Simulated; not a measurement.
# Ir4Er4Si4, PBE: a self-consistent calculation at fixed positions

Program: an electronic-structure code (development build), plane waves with its own PAW datasets. The cell is strained, with displaced atoms. It was generated, and needn't be a real material.

## Input

Lengths are in Å, energies in eV and positions fractional. Keys for the starting density, mixing and convergence are left out.

```yaml
crystal:
  lattice:
    - [6.745338, -0.090498, 0.142972]
    - [-0.055919, 4.387773, -0.094226]
    - [0.158152, -0.168682, 7.442712]
  atoms:
    - { symbol: Ir, position: [0.335929, 0.229178, 0.427994] }
    - { symbol: Ir, position: [0.157523, 0.757507, 0.932221] }
    - { symbol: Ir, position: [0.848977, 0.252497, 0.072303] }
    - { symbol: Ir, position: [0.642952, 0.735538, 0.572276] }
    - { symbol: Er, position: [0.992095, 0.267698, 0.685462] }
    - { symbol: Er, position: [0.525643, 0.759701, 0.182198] }
    - { symbol: Er, position: [0.489872, 0.256474, 0.801687] }
    - { symbol: Er, position: [0.014443, 0.765756, 0.316309] }
    - { symbol: Si, position: [0.206562, 0.251432, 0.110834] }
    - { symbol: Si, position: [0.291978, 0.773324, 0.607623] }
    - { symbol: Si, position: [0.699662, 0.2489, 0.375315] }
    - { symbol: Si, position: [0.807722, 0.720937, 0.891057] }
kpoints:
  mp_grid: { grid: [3, 4, 3], shift: [0.5, 0.5, 0.5] }
magnetization:
  spin_polarized: false
scf:
  occupations: { method: fermi_dirac }
  lower_state_search: "off"
hamiltonian:
  pseudopotentials: { kind: paw }
  xc: pbe
basis:
  ecutwfc: 420
```

## Result

- Free energy: -98639.1776 eV per cell, -8219.9315 eV per atom (its zero depends on the PAW datasets)
- Energy extrapolated to zero smearing: -98638.0545 eV per cell
- Valence electrons: 172
- k-points at the start of the run: 18
- Spin: not polarised

Electrons near each atom are the smooth valence density's integral over a sphere (radii in Å: Ir 1.40, Er 1.40, Si 1.40). The spheres may overlap, only waves up to 11 Å⁻¹ are summed, and the values aren't ionic charges.

| Atom | Electrons |
|---|---|
| Ir 1 | 16.08 |
| Ir 2 | 16.06 |
| Ir 3 | 16.09 |
| Ir 4 | 16.03 |
| Er 5 | 20.11 |
| Er 6 | 20.11 |
| Er 7 | 20.10 |
| Er 8 | 20.11 |
| Si 9 | 3.60 |
| Si 10 | 3.71 |
| Si 11 | 3.62 |
| Si 12 | 3.63 |

Long-wave Fourier components of the smooth valence density, as its integral over the cell times exp(-iG·r), in electrons:

| h k l | d, Å | Re | Im |
|---|---|---|---|
| 0 0 1 | 7.433 | -1.00 | 0.17 |
| 1 0 0 | 6.739 | 0.27 | -0.53 |
| 1 0 1 | 5.099 | 4.12 | 0.33 |
| 1 0 -1 | 4.892 | 1.13 | 3.40 |
| 0 1 0 | 4.383 | 1.01 | 0.00 |
| 0 1 -1 | 3.849 | -35.9 | 7.09 |
| 1 -1 0 | 3.717 | 0.47 | -2.08 |
| 0 0 2 | 3.716 | -15.5 | -2.62 |
| 0 1 1 | 3.706 | 35.0 | -4.28 |
| 1 1 0 | 3.634 | -1.77 | -4.67 |
| 1 -1 1 | 3.407 | -25.9 | 0.30 |
| 2 0 0 | 3.370 | 40.6 | -4.90 |
| 1 0 2 | 3.313 | 28.5 | 1.05 |
| 1 1 -1 | 3.282 | 26.0 | 0.76 |

This state isn't known to be the ground state.
